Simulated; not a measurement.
# B4As4Se3Sc3, PBE: a self-consistent calculation at fixed positions

Program: an electronic-structure code (development build), plane waves with its own PAW datasets. The cell is a stack of two films. It was generated, and needn't be a real material.

## Input

Lengths are in Å, energies in eV and positions fractional. Keys for the starting density, mixing and convergence are left out.

```yaml
crystal:
  lattice:
    - [3.475591, 0.016565, -0.000412]
    - [1.72345, -3.044859, -0.020211]
    - [-0.002376, 0.133303, 19.768824]
  atoms:
    - { symbol: B, position: [0.670817, 0.051451, 0.037277] }
    - { symbol: B, position: [0.088342, 0.281573, 0.166987] }
    - { symbol: B, position: [0.396197, 0.654237, 0.263827] }
    - { symbol: B, position: [0.670055, 0.024221, 0.386303] }
    - { symbol: As, position: [0.07662, 0.348062, 0.064432] }
    - { symbol: As, position: [0.419407, 0.690254, 0.180025] }
    - { symbol: As, position: [0.632613, 0.004182, 0.307158] }
    - { symbol: As, position: [0.085867, 0.324819, 0.424586] }
    - { symbol: Se, position: [0.172629, 0.148647, 0.52759] }
    - { symbol: Se, position: [0.484557, 0.552493, 0.689361] }
    - { symbol: Se, position: [0.800986, 0.882917, 0.863221] }
    - { symbol: Sc, position: [0.797277, 0.906227, 0.610643] }
    - { symbol: Sc, position: [0.135829, 0.214461, 0.775602] }
    - { symbol: Sc, position: [0.446459, 0.543031, 0.956599] }
kpoints:
  mp_grid: { grid: [6, 6, 1], shift: [0.0, 0.5, 0.5] }
magnetization:
  spin_polarized: false
scf:
  occupations: { method: fermi_dirac }
  lower_state_search: "off"
hamiltonian:
  pseudopotentials: { kind: paw }
  xc: pbe
basis:
  ecutwfc: 420
```

## Result

- Free energy: -42860.7379 eV per cell, -3061.4813 eV per atom (its zero depends on the PAW datasets)
- Energy extrapolated to zero smearing: -42860.6593 eV per cell
- Valence electrons: 153
- k-points at the start of the run: 18
- Spin: not polarised

Electrons near each atom are the smooth valence density's integral over a sphere (radii in Å: B 1.15, As 1.40, Se 1.40, Sc 1.40). The spheres may overlap, only waves up to 11 Å⁻¹ are summed, and the values aren't ionic charges.

| Atom | Electrons |
|---|---|
| B 1 | 3.11 |
| B 2 | 3.21 |
| B 3 | 3.49 |
| B 4 | 3.90 |
| As 5 | 14.70 |
| As 6 | 15.17 |
| As 7 | 15.06 |
| As 8 | 14.67 |
| Se 9 | 15.52 |
| Se 10 | 15.43 |
| Se 11 | 15.29 |
| Sc 12 | 10.01 |
| Sc 13 | 9.79 |
| Sc 14 | 9.77 |

Long-wave Fourier components of the smooth valence density, as its integral over the cell times exp(-iG·r), in electrons:

| h k l | d, Å | Re | Im |
|---|---|---|---|
| 0 0 1 | 19.767 | -3.90 | 1.92 |
| 0 0 2 | 9.884 | -0.99 | -2.95 |
| 0 0 3 | 6.589 | -1.91 | -1.77 |
| 0 0 4 | 4.942 | -4.22 | -0.49 |
| 0 0 5 | 3.954 | -6.68 | -5.88 |
| 0 0 6 | 3.295 | 7.39 | -13.2 |
| 0 1 0 | 3.053 | 2.77 | -7.88 |
| 1 0 0 | 3.033 | -1.81 | -7.36 |
| 0 1 -1 | 3.023 | -10.0 | 14.6 |
| 0 1 1 | 3.011 | -16.6 | 12.3 |
| 1 1 0 | 3.008 | -14.3 | -8.20 |
| 1 0 1 | 3.001 | -11.4 | 9.48 |
| 1 0 -1 | 2.995 | 0.28 | 0.10 |
| 1 1 -1 | 2.977 | 14.6 | -1.80 |

This state isn't known to be the ground state.
